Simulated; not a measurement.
# HgClO4, PBE: a self-consistent calculation at fixed positions

Program: an electronic-structure code (development build), plane waves with its own PAW datasets. The cell is a known structure type with other elements put in, then strained and with its atoms displaced. It was generated, and needn't be a real material.

## Input

Lengths are in Å, energies in eV and positions fractional. Keys for the starting density, mixing and convergence are left out.

```yaml
crystal:
  lattice:
    - [0.082477, 3.722196, 3.7028]
    - [3.842267, 0.02264, 3.762638]
    - [3.747689, 3.687455, 0.117218]
  atoms:
    - { symbol: Hg, position: [0.505838, 0.474898, 0.518054] }
    - { symbol: Cl, position: [0.985062, 0.025835, 0.987859] }
    - { symbol: O, position: [0.102398, 0.110215, 0.129656] }
    - { symbol: O, position: [0.622163, 0.120417, 0.127768] }
    - { symbol: O, position: [0.117209, 0.125064, 0.609712] }
    - { symbol: O, position: [0.126308, 0.652682, 0.075565] }
kpoints:
  mp_grid: { grid: [4, 4, 4], shift: [0.0, 0.5, 0.5] }
magnetization:
  spin_polarized: false
scf:
  occupations: { method: fermi_dirac }
  lower_state_search: "off"
hamiltonian:
  pseudopotentials: { kind: paw }
  xc: pbe
basis:
  ecutwfc: 420
```

## Result

- Free energy: -17150.5242 eV per cell, -2858.4207 eV per atom (its zero depends on the PAW datasets)
- Energy extrapolated to zero smearing: -17150.4803 eV per cell
- Valence electrons: 51
- k-points at the start of the run: 32
- Spin: not polarised

Electrons near each atom are the smooth valence density's integral over a sphere (radii in Å: Hg 1.40, Cl 1.28, O 0.95). The spheres may overlap, only waves up to 11 Å⁻¹ are summed, and the values aren't ionic charges.

| Atom | Electrons |
|---|---|
| Hg 1 | 18.26 |
| Cl 2 | 8.89 |
| O 3 | 5.77 |
| O 4 | 5.72 |
| O 5 | 5.65 |
| O 6 | 5.61 |

Long-wave Fourier components of the smooth valence density, as its integral over the cell times exp(-iG·r), in electrons:

| h k l | d, Å | Re | Im |
|---|---|---|---|
| 1 1 1 | 4.365 | -4.07 | 7.69 |
| 0 1 0 | 4.329 | -2.56 | -9.43 |
| 1 0 0 | 4.238 | -3.18 | -5.68 |
| 0 0 1 | 4.185 | -3.21 | -4.43 |
| 0 1 1 | 3.751 | 17.7 | 0.34 |
| 1 0 1 | 3.693 | 19.4 | -1.28 |
| 1 1 0 | 3.671 | 20.2 | 1.58 |
| 1 2 1 | 2.688 | 13.7 | 1.24 |
| 1 -1 0 | 2.636 | 13.2 | -1.73 |
| 1 1 2 | 2.627 | 13.1 | -0.92 |
| 2 1 1 | 2.624 | 13.5 | -0.40 |
| 0 1 -1 | 2.583 | 13.2 | 5.21 |
| 1 0 -1 | 2.563 | 12.7 | 0.37 |
| 1 2 2 | 2.285 | -14.2 | 2.39 |

This state isn't known to be the ground state.
